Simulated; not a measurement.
# NaS2Ti, a composed functional: a self-consistent calculation at fixed positions

Program: an electronic-structure code (development build), plane waves with its own PAW datasets. The cell is a known structure type with other elements put in, at an estimated volume. It was generated, and needn't be a real material.

## Input

Lengths are in Å, energies in eV and positions fractional. Keys for the starting density, mixing and convergence are left out.

```yaml
crystal:
  lattice:
    - [3.60016046, 0.0, 0.0]
    - [-1.80008023, 3.11783663, 0.0]
    - [-1.80008023, 1.03927854, 6.61829525]
  atoms:
    - { symbol: Na, position: [0.5, 0.5, 0.5] }
    - { symbol: S, position: [0.263, 0.737, 0.789] }
    - { symbol: S, position: [0.737, 0.263, 0.211] }
    - { symbol: Ti, position: [0.0, 0.0, 0.0], spin: 1.0 }
kpoints:
  mp_grid: { grid: [6, 6, 3], shift: [0, 0, 0] }
magnetization:
  spin_polarized: true
scf:
  occupations: { method: fermi_dirac }
hamiltonian:
  pseudopotentials: { kind: paw }
  xc:
    exchange: pbe
    correlation: pbe
    exx: { coeff: 0.234, omega: 0.331 }
basis:
  ecutwfc: 420
```

## Result

- Free energy: -5796.6705 eV per cell, -1449.1676 eV per atom (its zero depends on the PAW datasets)
- Energy extrapolated to zero smearing: -5796.6702 eV per cell
- Valence electrons: 33
- k-points at the start of the run: 34
- Spin: collinear
- Total spin moment of the cell: about 1.0 μB

Electrons near each atom are the smooth valence density's integral over a sphere (radii in Å: Na 1.40, S 1.32, Ti 1.40). The spheres may overlap, only waves up to 11 Å⁻¹ are summed, and the values aren't ionic charges. The spin moments are the program's own, from other spheres that don't overlap.

| Atom | Electrons | Spin moment, μB |
|---|---|---|
| Na 1 | 8.31 | 0.00 |
| S 2 | 5.47 | -0.01 |
| S 3 | 5.47 | -0.01 |
| Ti 4 | 10.83 | 0.80 |

Long-wave Fourier components of the smooth valence density, as its integral over the cell times exp(-iG·r), in electrons:

| h k l | d, Å | Re | Im |
|---|---|---|---|
| 0 0 1 | 6.618 | 4.79 | 0.00 |
| 0 0 2 | 3.309 | 9.04 | 0.00 |
| 0 1 0 | 3.080 | 0.21 | 0.00 |
| 1 0 0 | 3.080 | 0.21 | 0.00 |
| 1 -1 -1 | 3.080 | 0.21 | 0.00 |
| 0 1 1 | 2.975 | 8.61 | 0.00 |
| 1 0 -1 | 2.975 | 8.61 | 0.00 |
| 1 -1 0 | 2.975 | 8.61 | 0.00 |
| 0 1 -1 | 2.640 | 16.7 | 0.00 |
| 1 0 1 | 2.640 | 16.7 | 0.00 |
| 1 -1 -2 | 2.640 | 16.7 | 0.00 |
| 0 1 2 | 2.452 | -1.43 | 0.00 |
| 1 0 -2 | 2.452 | -1.43 | 0.00 |
| 1 -1 1 | 2.452 | -1.43 | 0.00 |

This state isn't known to be the ground state.
